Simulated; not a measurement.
# Tm2Pt4, PBE: a self-consistent calculation at fixed positions

Program: an electronic-structure code (development build), plane waves with its own PAW datasets. The cell matches entry 2310232 of the Crystallography Open Database, at 0.983 times its volume per atom.

## Input

Lengths are in Å, energies in eV and positions fractional. Keys for the starting density, mixing and convergence are left out.

```yaml
crystal:
  lattice:
    - [0.0, 3.7563327, 3.7563327]
    - [3.7563327, 0.0, 3.7563327]
    - [3.7563327, 3.7563327, 0.0]
  atoms:
    - { symbol: Tm, position: [0.0, 0.0, 0.0], spin: 2.0 }
    - { symbol: Tm, position: [0.25, 0.25, 0.25], spin: 2.0 }
    - { symbol: Pt, position: [0.625, 0.625, 0.625] }
    - { symbol: Pt, position: [0.125, 0.625, 0.625] }
    - { symbol: Pt, position: [0.625, 0.625, 0.125] }
    - { symbol: Pt, position: [0.625, 0.125, 0.625] }
kpoints:
  mp_grid: { grid: [4, 4, 4], shift: [0.0, 0.0, 0.0] }
magnetization:
  spin_polarized: true
scf:
  occupations: { method: fermi_dirac }
hamiltonian:
  pseudopotentials: { kind: paw }
  xc: pbe
basis:
  ecutwfc: 420
```

## Result

- Free energy: -75921.4739 eV per cell, -12653.5790 eV per atom (its zero depends on the PAW datasets)
- Energy extrapolated to zero smearing: -75921.2311 eV per cell
- Valence electrons: 118
- k-points at the start of the run: 36 (the crystal's symmetry wasn't imposed)
- Spin: collinear
- Total spin moment of the cell: about 2.8 μB

Electrons near each atom are the smooth valence density's integral over a sphere (radii in Å: Tm 1.40, Pt 1.40). The spheres may overlap, only waves up to 11 Å⁻¹ are summed, and the values aren't ionic charges. The spin moments are the program's own, from other spheres that don't overlap.

| Atom | Electrons | Spin moment, μB |
|---|---|---|
| Tm 1 | 20.95 | 1.39 |
| Tm 2 | 20.95 | 1.39 |
| Pt 3 | 17.32 | 0.01 |
| Pt 4 | 17.32 | 0.01 |
| Pt 5 | 17.32 | 0.01 |
| Pt 6 | 17.32 | 0.01 |

Long-wave Fourier components of the smooth valence density, as its integral over the cell times exp(-iG·r), in electrons:

| h k l | d, Å | Re | Im |
|---|---|---|---|
| 0 0 1 | 4.337 | -1.13 | 1.13 |
| 0 1 0 | 4.337 | -1.13 | 1.13 |
| 1 0 0 | 4.337 | -1.13 | 1.13 |
| 1 1 1 | 4.337 | -1.13 | -1.13 |
| 0 1 -1 | 2.656 | 29.1 | 0.00 |
| 1 0 -1 | 2.656 | 29.1 | 0.00 |
| 1 1 2 | 2.656 | 29.1 | 0.00 |
| 1 2 1 | 2.656 | 29.1 | 0.00 |
| 1 -1 0 | 2.656 | 29.1 | 0.00 |
| 2 1 1 | 2.656 | 29.1 | 0.00 |
| 0 1 2 | 2.265 | 24.0 | 24.0 |
| 0 2 1 | 2.265 | 24.0 | 24.0 |
| 1 0 2 | 2.265 | 24.0 | 24.0 |
| 1 1 -1 | 2.265 | 24.0 | -24.0 |

A later search on this cell and these settings reached a state 1.0 meV per atom lower, so the state above isn't the ground state. An open f shell has many self-consistent states, and a run often ends in a higher one.
